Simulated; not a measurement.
# F6Cr2K2, PBE +U: a self-consistent calculation at fixed positions

Program: an electronic-structure code (development build), plane waves with its own PAW datasets. The cell matches entry 4124105 of the Crystallography Open Database, at 1.043 times its volume per atom.

## Input

Lengths are in Å, energies in eV and positions fractional. Keys for the starting density, mixing and convergence are left out.

```yaml
crystal:
  lattice:
    - [-3.06886275, 3.06886275, 4.06759318]
    - [3.06886275, -3.06886275, 4.06759318]
    - [3.06886275, 3.06886275, -4.06759318]
  atoms:
    - { symbol: F, position: [0.75, 0.25, 0.5] }
    - { symbol: F, position: [0.25, 0.75, 0.5] }
    - { symbol: Cr, position: [0.5, 0.0, 0.5] }
    - { symbol: Cr, position: [0.0, 0.5, 0.5] }
    - { symbol: K, position: [0.25, 0.25, 0.0] }
    - { symbol: K, position: [0.75, 0.75, 0.0] }
    - { symbol: F, position: [0.732, 0.232, 0.964] }
    - { symbol: F, position: [0.232, 0.268, 0.5] }
    - { symbol: F, position: [0.268, 0.768, 0.036] }
    - { symbol: F, position: [0.768, 0.732, 0.5] }
kpoints:
  mp_grid: { grid: [4, 4, 4], shift: [0.5, 0.5, 0.5] }
magnetization:
  spin_polarized: true
scf:
  occupations: { method: fermi_dirac, width: 0.0923 }
hamiltonian:
  pseudopotentials: { kind: paw }
  xc: pbe
  hubbard:
    projectors: all-electron-ortho-atomic
    sites: [{ species: Cr, l: d, u: 3.27, j: 0.98 }]
basis:
  ecutwfc: 420
```

## Result

- Free energy: -14688.2406 eV per cell, -1468.8241 eV per atom (its zero depends on the PAW datasets)
- Energy extrapolated to zero smearing: -14688.2403 eV per cell
- Valence electrons: 88
- k-points at the start of the run: 32 (the crystal's symmetry wasn't imposed)
- Spin: collinear
- Total spin moment of the cell: about 8.0 μB

Electrons near each atom are the smooth valence density's integral over a sphere (radii in Å: F 0.96, Cr 1.40, K 1.40). The spheres may overlap, only waves up to 11 Å⁻¹ are summed, and the values aren't ionic charges. The spin moments are the program's own, from other spheres that don't overlap.

| Atom | Electrons | Spin moment, μB |
|---|---|---|
| F 1 | 6.73 | 0.02 |
| F 2 | 6.73 | 0.02 |
| Cr 3 | 13.29 | 3.12 |
| Cr 4 | 13.29 | 3.12 |
| K 5 | 7.81 | 0.00 |
| K 6 | 7.81 | 0.00 |
| F 7 | 6.71 | 0.03 |
| F 8 | 6.71 | 0.03 |
| F 9 | 6.71 | 0.03 |
| F 10 | 6.71 | 0.03 |

Long-wave Fourier components of the smooth valence density, as its integral over the cell times exp(-iG·r), in electrons:

| h k l | d, Å | Re | Im |
|---|---|---|---|
| 0 0 1 | 4.340 | -22.2 | 0.00 |
| 1 -1 0 | 4.340 | -22.2 | 0.00 |
| 1 1 -1 | 4.068 | 21.7 | 0.00 |
| 1 -1 1 | 3.069 | 18.6 | 0.00 |
| 1 -1 -1 | 3.069 | 18.6 | 0.00 |
| 0 2 -1 | 2.968 | -17.9 | 0.00 |
| 1 1 0 | 2.968 | -17.9 | 0.00 |
| 1 1 -2 | 2.968 | -17.9 | 0.00 |
| 2 0 -1 | 2.968 | -17.9 | 0.00 |
| 0 1 1 | 2.601 | 4.44 | 0.00 |
| 0 1 -2 | 2.601 | -4.44 | 0.00 |
| 1 0 1 | 2.601 | -4.44 | 0.00 |
| 1 0 -2 | 2.601 | 4.44 | 0.00 |
| 1 -2 0 | 2.601 | -4.44 | 0.00 |

This state isn't known to be the ground state.
